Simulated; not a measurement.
# Zr4O4S4, r2SCAN: a self-consistent calculation at fixed positions

Program: an electronic-structure code (development build), plane waves with its own PAW datasets. The cell matches entry 9009070 of the Crystallography Open Database, at 0.976 times its volume per atom.

## Input

Lengths are in Å, energies in eV and positions fractional. Keys for the starting density, mixing and convergence are left out.

```yaml
crystal:
  lattice:
    - [5.649981, 0.0, 0.0]
    - [0.0, 5.649981, 0.0]
    - [0.0, 0.0, 5.649981]
  atoms:
    - { symbol: Zr, position: [0.307, 0.307, 0.307] }
    - { symbol: Zr, position: [0.193, 0.693, 0.807] }
    - { symbol: Zr, position: [0.807, 0.193, 0.693] }
    - { symbol: Zr, position: [0.693, 0.807, 0.193] }
    - { symbol: O, position: [0.928, 0.928, 0.928] }
    - { symbol: O, position: [0.572, 0.072, 0.428] }
    - { symbol: O, position: [0.428, 0.572, 0.072] }
    - { symbol: O, position: [0.072, 0.428, 0.572] }
    - { symbol: S, position: [0.572, 0.572, 0.572] }
    - { symbol: S, position: [0.928, 0.428, 0.072] }
    - { symbol: S, position: [0.072, 0.928, 0.428] }
    - { symbol: S, position: [0.428, 0.072, 0.928] }
kpoints:
  mp_grid: { grid: [3, 3, 3], shift: [0.5, 0.5, 0.5] }
magnetization:
  spin_polarized: false
scf:
  occupations: { method: fermi_dirac }
  lower_state_search: "off"
hamiltonian:
  pseudopotentials: { kind: paw }
  xc: r2scan
basis:
  ecutwfc: 500
```

## Result

- Free energy: -22700.0541 eV per cell, -1891.6712 eV per atom (its zero depends on the PAW datasets)
- Energy extrapolated to zero smearing: -22700.0541 eV per cell
- Valence electrons: 96
- k-points at the start of the run: 4
- Spin: not polarised

Electrons near each atom are the smooth valence density's integral over a sphere (radii in Å: Zr 1.40, O 0.95, S 1.32). The spheres may overlap, only waves up to 11 Å⁻¹ are summed, and the values aren't ionic charges.

| Atom | Electrons |
|---|---|
| Zr 1 | 10.13 |
| Zr 2 | 10.13 |
| Zr 3 | 10.13 |
| Zr 4 | 10.13 |
| O 5 | 5.79 |
| O 6 | 5.79 |
| O 7 | 5.79 |
| O 8 | 5.79 |
| S 9 | 5.59 |
| S 10 | 5.59 |
| S 11 | 5.59 |
| S 12 | 5.59 |

Long-wave Fourier components of the smooth valence density, as its integral over the cell times exp(-iG·r), in electrons:

| h k l | d, Å | Re | Im |
|---|---|---|---|
| 0 1 1 | 3.995 | 0.00 | 12.0 |
| 0 1 -1 | 3.995 | 0.00 | 12.0 |
| 1 0 1 | 3.995 | 0.00 | 12.0 |
| 1 0 -1 | 3.995 | 0.00 | -12.0 |
| 1 1 0 | 3.995 | 0.00 | 12.0 |
| 1 -1 0 | 3.995 | 0.00 | 12.0 |
| 1 1 1 | 3.262 | 3.70 | 18.3 |
| 1 1 -1 | 3.262 | 3.70 | -18.3 |
| 1 -1 1 | 3.262 | 3.70 | -18.3 |
| 1 -1 -1 | 3.262 | 3.70 | 18.3 |
| 0 0 2 | 2.825 | 0.51 | 0.00 |
| 0 2 0 | 2.825 | 0.51 | 0.00 |
| 2 0 0 | 2.825 | 0.51 | 0.00 |
| 0 1 2 | 2.527 | 0.00 | 12.3 |

This state isn't known to be the ground state.
